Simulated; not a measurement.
# Se2CeCs, PBEsol: a self-consistent calculation at fixed positions

Program: an electronic-structure code (development build), plane waves with its own PAW datasets. The cell is a known structure type with other elements put in, at an estimated volume. It was generated, and needn't be a real material.

## Input

Lengths are in Å, energies in eV and positions fractional. Keys for the starting density, mixing and convergence are left out.

```yaml
crystal:
  lattice:
    - [2.22092493, 3.8467514, 0.0]
    - [-2.22092493, 3.8467514, 0.0]
    - [-2.22092493, 1.28224746, 7.98337197]
  atoms:
    - { symbol: Se, position: [0.2345, 0.531, 0.7035] }
    - { symbol: Se, position: [0.7655, 0.469, 0.2965] }
    - { symbol: Ce, position: [0.5, 0.0, 0.5] }
    - { symbol: Cs, position: [0.0, 0.0, 0.0] }
kpoints:
  mp_grid: { grid: [5, 5, 3], shift: [0.0, 0.5, 0.5] }
magnetization:
  spin_polarized: false
scf:
  occupations: { method: fermi_dirac }
  lower_state_search: "off"
hamiltonian:
  pseudopotentials: { kind: paw }
  xc: pbesol
basis:
  ecutwfc: 420
```

## Result

- Free energy: -22925.4413 eV per cell, -5731.3603 eV per atom (its zero depends on the PAW datasets)
- Energy extrapolated to zero smearing: -22925.2753 eV per cell
- Valence electrons: 53
- k-points at the start of the run: 24
- Spin: not polarised

Electrons near each atom are the smooth valence density's integral over a sphere (radii in Å: Se 1.40, Ce 1.40, Cs 1.40). The spheres may overlap, only waves up to 11 Å⁻¹ are summed, and the values aren't ionic charges.

| Atom | Electrons |
|---|---|
| Se 1 | 15.06 |
| Se 2 | 15.06 |
| Ce 3 | 9.25 |
| Cs 4 | 6.71 |

Long-wave Fourier components of the smooth valence density, as the integral over the cell of the density times exp(-iG·r), in electrons:

| h k l | d, Å | Re | Im |
|---|---|---|---|
| 0 0 1 | 7.983 | -11.4 | 0.00 |
| 0 0 2 | 3.992 | -10.0 | 0.00 |
| 1 0 0 | 3.798 | 0.58 | 0.00 |
| 0 1 1 | 3.798 | 0.58 | 0.00 |
| 1 1 0 | 3.798 | 0.58 | 0.00 |
| 1 0 -1 | 3.662 | -13.9 | 0.00 |
| 0 1 0 | 3.662 | -13.9 | 0.00 |
| 1 1 1 | 3.662 | -13.9 | 0.00 |
| 1 0 1 | 3.236 | 29.9 | 0.00 |
| 1 1 -1 | 3.236 | 29.9 | 0.00 |
| 0 1 2 | 3.236 | 29.9 | 0.00 |
| 1 0 -2 | 2.999 | 8.62 | 0.00 |
| 1 1 2 | 2.999 | 8.62 | 0.00 |
| 0 1 -1 | 2.999 | 8.62 | 0.00 |

This state isn't known to be the ground state. Spin polarisation was switched off, and a magnetic state may lie much lower.
